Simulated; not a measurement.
# SmSn3, r2SCAN0: a self-consistent calculation at fixed positions

Program: an electronic-structure code (development build), plane waves with its own PAW datasets. The cell matches entry 1541118 of the Crystallography Open Database, at 1.004 times its volume per atom.

## Input

Lengths are in Å, energies in eV and positions fractional. Keys for the starting density, mixing and convergence are left out.

```yaml
crystal:
  lattice:
    - [4.683913, 0.0, 0.0]
    - [0.0, 4.683913, 0.0]
    - [0.0, 0.0, 4.683913]
  atoms:
    - { symbol: Sm, position: [0.0, 0.0, 0.0] }
    - { symbol: Sn, position: [0.0, 0.5, 0.5] }
    - { symbol: Sn, position: [0.5, 0.0, 0.5] }
    - { symbol: Sn, position: [0.5, 0.5, 0.0] }
kpoints:
  mp_grid: { grid: [2, 2, 2], shift: [0, 0, 0] }
magnetization:
  spin_polarized: false
scf:
  occupations: { method: fermi_dirac }
hamiltonian:
  pseudopotentials: { kind: paw }
  xc: r2scan0
basis:
  ecutwfc: 500
```

## Result

The hybrid ran on the mesh above. Its free energy and density were then corrected to a 4×4×4 mesh, by adding the change that an r2SCAN run showed between the two meshes.

- Free energy: -26367.4329 eV per cell, -6591.8582 eV per atom (its zero depends on the PAW datasets)
- Valence electrons: 58
- Spin: not polarised

Electrons near each atom are the smooth valence density's integral over a sphere (radii in Å: Sm 1.40, Sn 1.40). The spheres may overlap, only waves up to 11 Å⁻¹ are summed, and the values aren't ionic charges.

| Atom | Electrons |
|---|---|
| Sm 1 | 13.80 |
| Sn 2 | 12.23 |
| Sn 3 | 12.23 |
| Sn 4 | 12.23 |

Long-wave Fourier components of the smooth valence density, as its integral over the cell times exp(-iG·r), in electrons:

| h k l | d, Å | Re | Im |
|---|---|---|---|
| 0 0 1 | 4.684 | 1.18 | 0.00 |
| 0 1 0 | 4.684 | 1.18 | 0.00 |
| 1 0 0 | 4.684 | 1.18 | 0.00 |
| 0 1 1 | 3.312 | 0.61 | 0.00 |
| 0 1 -1 | 3.312 | 0.61 | 0.00 |
| 1 0 1 | 3.312 | 0.61 | 0.00 |
| 1 0 -1 | 3.312 | 0.61 | 0.00 |
| 1 1 0 | 3.312 | 0.61 | 0.00 |
| 1 -1 0 | 3.312 | 0.61 | 0.00 |
| 1 1 1 | 2.704 | 30.0 | 0.00 |
| 1 1 -1 | 2.704 | 30.0 | 0.00 |
| 1 -1 1 | 2.704 | 30.0 | 0.00 |
| 1 -1 -1 | 2.704 | 30.0 | 0.00 |
| 0 0 2 | 2.342 | 25.5 | 0.00 |

This state isn't known to be the ground state.
